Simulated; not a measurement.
# Zn6Pr2Ge3, PBE: a self-consistent calculation at fixed positions

Program: an electronic-structure code (development build), plane waves with its own PAW datasets. The cell is a known structure type with other elements put in, then strained and with its atoms displaced. It was generated, and needn't be a real material.

## Input

Lengths are in Å, energies in eV and positions fractional. Keys for the starting density, mixing and convergence are left out.

```yaml
crystal:
  lattice:
    - [7.630906, 0.152886, 0.053462]
    - [-3.68305, 6.265976, 0.083124]
    - [0.028571, 0.06779, 4.117593]
  atoms:
    - { symbol: Zn, position: [0.192779, 0.977557, 0.009775] }
    - { symbol: Zn, position: [0.808732, 0.81301, 0.003225] }
    - { symbol: Zn, position: [0.971735, 0.164125, 0.989203] }
    - { symbol: Pr, position: [0.342737, 0.662074, 0.997892] }
    - { symbol: Pr, position: [0.669229, 0.349089, 0.973195] }
    - { symbol: Ge, position: [0.389596, 0.005427, 0.482628] }
    - { symbol: Ge, position: [0.624232, 0.594381, 0.476356] }
    - { symbol: Ge, position: [0.005724, 0.367419, 0.432529] }
    - { symbol: Zn, position: [0.704276, 0.994337, 0.533385] }
    - { symbol: Zn, position: [0.305733, 0.29579, 0.493503] }
    - { symbol: Zn, position: [0.023483, 0.704469, 0.525766] }
kpoints:
  mp_grid: { grid: [3, 3, 5], shift: [0.0, 0.0, 0.0] }
magnetization:
  spin_polarized: false
scf:
  occupations: { method: fermi_dirac }
  lower_state_search: "off"
hamiltonian:
  pseudopotentials: { kind: paw }
  xc: pbe
basis:
  ecutwfc: 420
```

## Result

- Free energy: -46670.6385 eV per cell, -4242.7853 eV per atom (its zero depends on the PAW datasets)
- Energy extrapolated to zero smearing: -46670.1786 eV per cell
- Valence electrons: 140
- k-points at the start of the run: 23
- Spin: not polarised

Electrons near each atom are the smooth valence density's integral over a sphere (radii in Å: Zn 1.40, Pr 1.40, Ge 1.40). The spheres may overlap, only waves up to 11 Å⁻¹ are summed, and the values aren't ionic charges.

| Atom | Electrons |
|---|---|
| Zn 1 | 11.48 |
| Zn 2 | 11.59 |
| Zn 3 | 11.64 |
| Pr 4 | 10.47 |
| Pr 5 | 10.51 |
| Ge 6 | 13.25 |
| Ge 7 | 13.26 |
| Ge 8 | 13.24 |
| Zn 9 | 11.40 |
| Zn 10 | 11.43 |
| Zn 11 | 11.37 |

Long-wave Fourier components of the smooth valence density, as the integral over the cell of the density times exp(-iG·r), in electrons:

| h k l | d, Å | Re | Im |
|---|---|---|---|
| 1 0 0 | 6.654 | 5.45 | 1.30 |
| 1 -1 0 | 6.420 | 6.65 | -1.28 |
| 0 1 0 | 6.336 | 7.35 | 0.31 |
| 0 0 1 | 4.115 | -16.4 | -3.02 |
| 2 -1 0 | 3.813 | -16.6 | 19.5 |
| 1 1 0 | 3.760 | -7.29 | -11.2 |
| 1 -2 0 | 3.633 | -17.2 | -7.93 |
| 1 0 1 | 3.546 | 7.94 | 1.26 |
| 0 1 1 | 3.505 | 8.05 | 7.33 |
| 1 -1 -1 | 3.474 | 7.78 | 1.56 |
| 1 0 -1 | 3.456 | 14.3 | 4.34 |
| 1 -1 1 | 3.455 | 10.9 | 1.68 |
| 0 1 -1 | 3.400 | 13.2 | 0.00 |
| 2 0 0 | 3.327 | -4.36 | 1.04 |

This state isn't known to be the ground state. Spin polarisation was switched off, and a magnetic state may lie much lower.
